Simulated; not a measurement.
# Nb2P2Al2, a composed functional: a self-consistent calculation at fixed positions

Program: an electronic-structure code (development build), plane waves with its own PAW datasets. The cell is a known structure type with other elements put in, at an estimated volume. It was generated, and needn't be a real material.

## Input

Lengths are in Å, energies in eV and positions fractional. Keys for the starting density, mixing and convergence are left out.

```yaml
crystal:
  lattice:
    - [0.0, 0.0, 4.436198]
    - [3.185671, 0.0, 0.0]
    - [1.592835, 5.672923, -2.218099]
  atoms:
    - { symbol: Nb, position: [0.6188, 0.8812, 0.2376] }
    - { symbol: Nb, position: [0.3812, 0.1188, 0.7624] }
    - { symbol: P, position: [0.221, 0.5, 0.0] }
    - { symbol: P, position: [0.779, 0.5, 0.0] }
    - { symbol: Al, position: [0.211, 0.789, 0.422] }
    - { symbol: Al, position: [0.789, 0.211, 0.578] }
kpoints:
  mp_grid: { grid: [4, 6, 3], shift: [0.5, 0.5, 0.0] }
magnetization:
  spin_polarized: false
scf:
  occupations: { method: gaussian, width: 0.109 }
  lower_state_search: "off"
hamiltonian:
  pseudopotentials: { kind: paw }
  xc: { exchange: { pbe: 0.26, slater: 0.74 }, correlation: pbe }
basis:
  ecutwfc: 420
```

## Result

- Free energy: -11338.8475 eV per cell, -1889.8079 eV per atom (its zero depends on the PAW datasets)
- Energy extrapolated to zero smearing: -11338.8394 eV per cell
- Valence electrons: 42
- k-points at the start of the run: 36
- Spin: not polarised

Electrons near each atom are the smooth valence density's integral over a sphere (radii in Å: Nb 1.40, P 1.39, Al 1.40). The spheres may overlap, only waves up to 11 Å⁻¹ are summed, and the values aren't ionic charges.

| Atom | Electrons |
|---|---|
| Nb 1 | 12.26 |
| Nb 2 | 12.26 |
| P 3 | 5.60 |
| P 4 | 5.60 |
| Al 5 | 2.72 |
| Al 6 | 2.72 |

Long-wave Fourier components of the smooth valence density, as its integral over the cell times exp(-iG·r), in electrons:

| h k l | d, Å | Re | Im |
|---|---|---|---|
| 0 0 1 | 5.673 | 5.76 | 0.00 |
| 1 0 0 | 4.132 | -11.7 | 0.00 |
| 1 0 -1 | 4.132 | -11.7 | 0.00 |
| 0 1 0 | 3.067 | 6.95 | 0.00 |
| 0 1 1 | 3.067 | 6.95 | 0.00 |
| 1 0 1 | 2.878 | 8.09 | 0.00 |
| 1 0 -2 | 2.878 | 8.09 | 0.00 |
| 0 0 2 | 2.837 | -9.08 | 0.00 |
| 1 1 0 | 2.588 | -11.4 | 0.00 |
| 1 -1 -1 | 2.588 | -11.4 | 0.00 |
| 0 1 2 | 2.437 | -8.53 | 0.00 |
| 0 1 -1 | 2.437 | -8.53 | 0.00 |
| 1 1 1 | 2.354 | -1.23 | 0.00 |
| 1 1 -1 | 2.354 | -1.23 | 0.00 |

This state isn't known to be the ground state.
